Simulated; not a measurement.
# B6Re3, r2SCAN: a self-consistent calculation at fixed positions

Program: an electronic-structure code (development build), plane waves with its own PAW datasets. The cell is a slab in vacuum. It was generated, and needn't be a real material.

## Input

Lengths are in Å, energies in eV and positions fractional. Keys for the starting density, mixing and convergence are left out.

```yaml
crystal:
  lattice:
    - [5.28945, 0.0, 0.0]
    - [0.575148, -2.515649, 0.0]
    - [0.0, 0.0, 20.79367808]
  atoms:
    - { symbol: B, position: [0.125251, 0.42609, 0.40877809] }
    - { symbol: B, position: [0.711816, 0.641225, 0.48800524] }
    - { symbol: B, position: [0.346279, 0.93084, 0.58177407] }
    - { symbol: B, position: [0.449824, 0.83969, 0.4181206] }
    - { symbol: B, position: [0.129851, 0.016524, 0.49786709] }
    - { symbol: B, position: [0.64381, 0.289845, 0.56622146] }
    - { symbol: Re, position: [0.822697, 0.115845, 0.41590276] }
    - { symbol: Re, position: [0.400599, 0.335448, 0.49434518] }
    - { symbol: Re, position: [0.084073, 0.483318, 0.59122191] }
kpoints:
  mp_grid: { grid: [4, 7, 1], shift: [0.5, 0.0, 0.0] }
magnetization:
  spin_polarized: false
scf:
  occupations: { method: fermi_dirac }
  lower_state_search: "off"
hamiltonian:
  pseudopotentials: { kind: paw }
  xc: r2scan
efield:
  axis: 3
  dipole_correction: true
  amplitude: 0.046
basis:
  ecutwfc: 500
```

## Result

- Free energy: -33566.7109 eV per cell, -3729.6345 eV per atom (its zero depends on the PAW datasets)
- Energy extrapolated to zero smearing: -33566.6460 eV per cell
- Valence electrons: 63
- k-points at the start of the run: 14
- Spin: not polarised

Electrons near each atom are the smooth valence density's integral over a sphere (radii in Å: B 1.15, Re 1.40). The spheres may overlap, only waves up to 11 Å⁻¹ are summed, and the values aren't ionic charges.

| Atom | Electrons |
|---|---|
| B 1 | 3.22 |
| B 2 | 3.70 |
| B 3 | 4.02 |
| B 4 | 3.28 |
| B 5 | 3.83 |
| B 6 | 2.98 |
| Re 7 | 14.66 |
| Re 8 | 15.90 |
| Re 9 | 14.50 |

Long-wave Fourier components of the smooth valence density, as its integral over the cell times exp(-iG·r), in electrons:

| h k l | d, Å | Re | Im |
|---|---|---|---|
| 0 0 1 | 20.794 | -56.2 | -0.64 |
| 0 0 2 | 10.397 | 38.5 | 1.41 |
| 0 0 3 | 6.931 | -16.7 | -2.32 |
| 0 0 4 | 5.198 | -1.53 | 3.23 |
| 1 0 0 | 5.156 | 3.66 | -4.23 |
| 1 0 1 | 5.005 | 5.91 | 6.46 |
| 1 0 -1 | 5.005 | -9.13 | 2.00 |
| 1 0 2 | 4.620 | -16.0 | -7.88 |
| 1 0 -2 | 4.620 | 8.73 | -0.71 |
| 0 0 5 | 4.159 | 11.5 | -3.88 |
| 1 0 3 | 4.137 | 22.8 | 8.20 |
| 1 0 -3 | 4.137 | -3.19 | 0.91 |
| 1 0 4 | 3.661 | -24.2 | -7.60 |
| 1 0 -4 | 3.661 | -4.85 | -2.51 |

This state isn't known to be the ground state.
